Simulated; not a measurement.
# CsPd4I, r2SCAN: a self-consistent calculation at fixed positions

Program: an electronic-structure code (development build), plane waves with its own PAW datasets. The cell is a crystal's, with a point defect. It was generated, and needn't be a real material.

## Input

Lengths are in Å, energies in eV and positions fractional. Keys for the starting density, mixing and convergence are left out.

```yaml
crystal:
  lattice:
    - [3.089221, 5.317964, -0.01811]
    - [-3.16658, 5.362627, -0.109404]
    - [0.076286, -0.061517, 5.07989]
  atoms:
    - { symbol: Cs, position: [0.969204, 0.042454, 0.013439] }
    - { symbol: Pd, position: [0.493571, 0.526135, 0.525275] }
    - { symbol: Pd, position: [0.446839, 0.043194, 0.526075] }
    - { symbol: I, position: [0.98458, 0.495426, 0.482288] }
    - { symbol: Pd, position: [0.321465, 0.367024, 0.025992] }
    - { symbol: Pd, position: [0.687696, 0.640838, 0.007116] }
kpoints:
  mp_grid: { grid: [4, 4, 4], shift: [0.0, 0.5, 0.5] }
magnetization:
  spin_polarized: false
scf:
  occupations: { method: fermi_dirac }
  lower_state_search: "off"
hamiltonian:
  pseudopotentials: { kind: paw }
  xc: r2scan
total_charge: -2
basis:
  ecutwfc: 500
```

## Result

- Free energy: -41135.6388 eV per cell, -6855.9398 eV per atom (its zero depends on the PAW datasets)
- Energy extrapolated to zero smearing: -41135.6081 eV per cell
- Valence electrons: 100
- k-points at the start of the run: 32
- Spin: not polarised

Electrons near each atom are the smooth valence density's integral over a sphere (radii in Å: Cs 1.40, Pd 1.40, I 1.40). The spheres may overlap, only waves up to 11 Å⁻¹ are summed, and the values aren't ionic charges.

| Atom | Electrons |
|---|---|
| Cs 1 | 6.78 |
| Pd 2 | 17.20 |
| Pd 3 | 17.19 |
| I 4 | 15.16 |
| Pd 5 | 17.21 |
| Pd 6 | 17.23 |

Long-wave Fourier components of the smooth valence density, as its integral over the cell times exp(-iG·r), in electrons:

| h k l | d, Å | Re | Im |
|---|---|---|---|
| 0 1 0 | 5.429 | -29.1 | -3.17 |
| 1 0 0 | 5.364 | -23.4 | -2.90 |
| 1 1 0 | 5.339 | -21.3 | -4.43 |
| 0 0 1 | 5.077 | -7.61 | -0.26 |
| 0 1 -1 | 3.780 | -0.28 | -1.68 |
| 1 1 -1 | 3.724 | 2.79 | 2.14 |
| 1 0 1 | 3.712 | 7.00 | 0.36 |
| 1 0 -1 | 3.663 | 7.73 | 9.66 |
| 0 1 1 | 3.641 | -2.53 | 4.01 |
| 1 1 1 | 3.636 | 6.03 | 6.03 |
| 1 -1 0 | 3.127 | 17.4 | -3.90 |
| 1 2 0 | 3.112 | 13.0 | 4.67 |
| 2 1 0 | 3.075 | 15.9 | 1.74 |
| 0 2 0 | 2.714 | 27.4 | -9.57 |

This state isn't known to be the ground state.
